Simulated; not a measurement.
# Mg4Ge2O8, a composed functional: a self-consistent calculation at fixed positions

Program: an electronic-structure code (development build), plane waves with its own PAW datasets. The cell is disordered. It was generated, and needn't be a real material.

## Input

Lengths are in Å, energies in eV and positions fractional. Keys for the starting density, mixing and convergence are left out.

```yaml
crystal:
  lattice:
    - [5.374907, -0.388554, -1.469494]
    - [-0.417208, 4.936774, -1.082152]
    - [0.991619, -0.518, 5.798428]
  atoms:
    - { symbol: Mg, position: [0.860688, 0.193142, 0.251356] }
    - { symbol: Mg, position: [0.034726, 0.501679, 0.707354] }
    - { symbol: Mg, position: [0.104261, 0.970471, 0.604713] }
    - { symbol: Mg, position: [0.433763, 0.578778, 0.478651] }
    - { symbol: Ge, position: [0.243621, 0.334577, 0.032826] }
    - { symbol: Ge, position: [0.192772, 0.87957, 0.103088] }
    - { symbol: O, position: [0.509177, 0.079497, 0.031311] }
    - { symbol: O, position: [0.514205, 0.300675, 0.796905] }
    - { symbol: O, position: [0.477281, 0.998533, 0.381756] }
    - { symbol: O, position: [0.781674, 0.677808, 0.339841] }
    - { symbol: O, position: [0.635776, 0.953752, 0.769251] }
    - { symbol: O, position: [0.069946, 0.603766, 0.279196] }
    - { symbol: O, position: [0.755048, 0.56, 0.963107] }
    - { symbol: O, position: [0.72271, 0.161187, 0.596162] }
kpoints:
  mp_grid: { grid: [3, 4, 3], shift: [0.0, 0.5, 0.5] }
magnetization:
  spin_polarized: false
scf:
  occupations: { method: fermi_dirac, width: 0.0168 }
  lower_state_search: "off"
hamiltonian:
  pseudopotentials: { kind: paw }
  xc: { exchange: { rpw86: 0.4, b88: 0.6 }, correlation: pbe }
basis:
  ecutwfc: 420
```

## Result

- Free energy: -20883.4771 eV per cell, -1491.6769 eV per atom (its zero depends on the PAW datasets)
- Energy extrapolated to zero smearing: -20883.4744 eV per cell
- Valence electrons: 116
- k-points at the start of the run: 18
- Spin: not polarised

Electrons near each atom are the smooth valence density's integral over a sphere (radii in Å: Mg 1.40, Ge 1.40, O 0.95). The spheres may overlap, only waves up to 11 Å⁻¹ are summed, and the values aren't ionic charges.

| Atom | Electrons |
|---|---|
| Mg 1 | 9.09 |
| Mg 2 | 9.32 |
| Mg 3 | 9.12 |
| Mg 4 | 9.00 |
| Ge 5 | 13.40 |
| Ge 6 | 13.26 |
| O 7 | 5.59 |
| O 8 | 5.45 |
| O 9 | 5.53 |
| O 10 | 5.47 |
| O 11 | 5.42 |
| O 12 | 5.66 |
| O 13 | 5.39 |
| O 14 | 5.51 |

Long-wave Fourier components of the smooth valence density, as the integral over the cell of the density times exp(-iG·r), in electrons:

| h k l | d, Å | Re | Im |
|---|---|---|---|
| 0 0 1 | 5.573 | 4.46 | -5.83 |
| 1 0 0 | 5.519 | 3.16 | -9.57 |
| 0 1 0 | 4.785 | 2.67 | -4.72 |
| 0 1 -1 | 4.389 | -6.85 | -6.23 |
| 1 0 -1 | 4.193 | 4.84 | -7.31 |
| 1 -1 0 | 3.863 | -10.5 | -5.22 |
| 1 0 1 | 3.697 | -4.39 | -15.6 |
| 1 -1 1 | 3.463 | 2.65 | -8.37 |
| 1 1 0 | 3.410 | -2.03 | 5.69 |
| 1 1 -1 | 3.408 | -6.38 | 6.91 |
| 0 1 1 | 3.165 | 5.06 | -11.6 |
| 1 -1 -1 | 2.948 | 1.24 | -11.5 |
| 0 1 -2 | 2.834 | 3.11 | 13.6 |
| 0 0 2 | 2.786 | 2.82 | -11.4 |

This state isn't known to be the ground state.
